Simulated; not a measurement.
# Ga2Ba2Ge2H2, HSE06: a self-consistent calculation at fixed positions

Program: an electronic-structure code (development build), plane waves with its own PAW datasets. The cell is strained, with displaced atoms. It was generated, and needn't be a real material.

## Input

Lengths are in Å, energies in eV and positions fractional. Keys for the starting density, mixing and convergence are left out.

```yaml
crystal:
  lattice:
    - [2.106699, 3.670126, -5.104701]
    - [-2.13064, 3.667808, -0.01161]
    - [2.124727, 3.648253, 5.096455]
  atoms:
    - { symbol: Ga, position: [0.050094, 0.711165, 0.621029] }
    - { symbol: Ga, position: [0.552386, 0.653711, 0.117588] }
    - { symbol: Ba, position: [0.957984, 0.971763, 0.004405] }
    - { symbol: Ba, position: [0.45667, 0.989718, 0.442577] }
    - { symbol: Ge, position: [0.420956, 0.313643, 0.940343] }
    - { symbol: Ge, position: [0.972931, 0.347066, 0.400385] }
    - { symbol: H, position: [0.395207, 0.743704, 0.260551] }
    - { symbol: H, position: [0.902147, 0.628377, 0.813966] }
kpoints:
  mp_grid: { grid: [2, 3, 2], shift: [0, 0, 0] }
magnetization:
  spin_polarized: false
scf:
  occupations: { method: fermi_dirac }
hamiltonian:
  pseudopotentials: { kind: paw }
  xc: hse06
basis:
  ecutwfc: 420
```

## Result

The hybrid ran on the mesh above. Its free energy and density were then corrected to a 3×5×3 mesh, by adding the change that a PBE run showed between the two meshes.

- Free energy: -28101.1247 eV per cell, -3512.6406 eV per atom (its zero depends on the PAW datasets)
- Valence electrons: 76
- k-points at the start of the run: 8
- Spin: not polarised

Electrons near each atom are the smooth valence density's integral over a sphere (radii in Å: Ga 1.40, Ba 1.40, Ge 1.40, H 0.66). The spheres may overlap, only waves up to 11 Å⁻¹ are summed, and the values aren't ionic charges.

| Atom | Electrons |
|---|---|
| Ga 1 | 12.21 |
| Ga 2 | 12.42 |
| Ba 3 | 7.47 |
| Ba 4 | 7.54 |
| Ge 5 | 13.17 |
| Ge 6 | 13.11 |
| H 7 | 0.80 |
| H 8 | 0.69 |

Long-wave Fourier components of the smooth valence density, as its integral over the cell times exp(-iG·r), in electrons:

| h k l | d, Å | Re | Im |
|---|---|---|---|
| 0 0 1 | 5.958 | 2.52 | -5.44 |
| 1 0 0 | 5.953 | 1.39 | -3.82 |
| 1 0 -1 | 5.101 | -29.1 | -5.26 |
| 1 1 0 | 3.924 | -2.84 | 1.40 |
| 0 1 1 | 3.909 | -3.78 | -0.43 |
| 0 1 0 | 3.680 | -9.91 | 1.61 |
| 1 0 1 | 3.667 | -16.4 | 6.89 |
| 1 1 1 | 3.663 | -12.1 | 8.36 |
| 1 0 -2 | 3.086 | -4.74 | -3.56 |
| 2 0 -1 | 3.084 | -1.85 | 9.44 |
| 1 1 -1 | 2.992 | 31.5 | 4.89 |
| 2 1 0 | 2.982 | 10.7 | 4.03 |
| 0 0 2 | 2.979 | 16.0 | 0.35 |
| 1 -1 -1 | 2.977 | 11.6 | -0.97 |

This state isn't known to be the ground state.
